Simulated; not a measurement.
# BCeRh3, r2SCAN: a self-consistent calculation at fixed positions

Program: an electronic-structure code (development build), plane waves with its own PAW datasets. The cell is strained, with displaced atoms. It was generated, and needn't be a real material.

## Input

Lengths are in Å, energies in eV and positions fractional. Keys for the starting density, mixing and convergence are left out.

```yaml
crystal:
  lattice:
    - [4.204983, -0.046228, 0.045417]
    - [-0.046228, 4.349469, -0.01469]
    - [0.045417, -0.01469, 4.446518]
  atoms:
    - { symbol: B, position: [0.506739, 0.516786, 0.50418] }
    - { symbol: Ce, position: [0.984349, 0.014099, 0.977555] }
    - { symbol: Rh, position: [0.962383, 0.461147, 0.516434] }
    - { symbol: Rh, position: [0.473476, 0.013901, 0.519803] }
    - { symbol: Rh, position: [0.478014, 0.492711, 0.008892] }
kpoints:
  mp_grid: { grid: [4, 4, 4], shift: [0.0, 0.5, 0.5] }
magnetization:
  spin_polarized: false
scf:
  occupations: { method: fermi_dirac }
  lower_state_search: standard
hamiltonian:
  pseudopotentials: { kind: paw }
  xc: r2scan
basis:
  ecutwfc: 500
```

## Result

- Free energy: -25995.4817 eV per cell, -5199.0963 eV per atom (its zero depends on the PAW datasets)
- Energy extrapolated to zero smearing: -25995.4146 eV per cell
- Valence electrons: 66
- k-points at the start of the run: 32
- Spin: not polarised

Electrons near each atom are the smooth valence density's integral over a sphere (radii in Å: B 1.15, Ce 1.40, Rh 1.40). The spheres may overlap, only waves up to 11 Å⁻¹ are summed, and the values aren't ionic charges.

| Atom | Electrons |
|---|---|
| B 1 | 3.17 |
| Ce 2 | 9.33 |
| Rh 3 | 16.48 |
| Rh 4 | 16.37 |
| Rh 5 | 16.31 |

Long-wave Fourier components of the smooth valence density, as its integral over the cell times exp(-iG·r), in electrons:

| h k l | d, Å | Re | Im |
|---|---|---|---|
| 0 0 1 | 4.446 | -8.19 | 3.47 |
| 0 1 0 | 4.349 | -7.91 | -5.53 |
| 1 0 0 | 4.204 | -8.33 | -0.12 |
| 0 1 -1 | 3.119 | -5.64 | 0.97 |
| 0 1 1 | 3.099 | -4.79 | 4.05 |
| 1 0 1 | 3.087 | -4.93 | -0.90 |
| 1 -1 0 | 3.055 | -4.70 | -0.72 |
| 1 0 -1 | 3.023 | -4.58 | -2.88 |
| 1 1 0 | 2.990 | -3.90 | -4.08 |
| 1 -1 1 | 2.542 | 29.3 | 1.53 |
| 1 -1 -1 | 2.495 | 28.2 | 5.59 |
| 1 1 1 | 2.493 | 28.2 | 4.68 |
| 1 1 -1 | 2.469 | 26.6 | 8.53 |
| 0 0 2 | 2.223 | 25.6 | -3.79 |

This state isn't known to be the ground state.
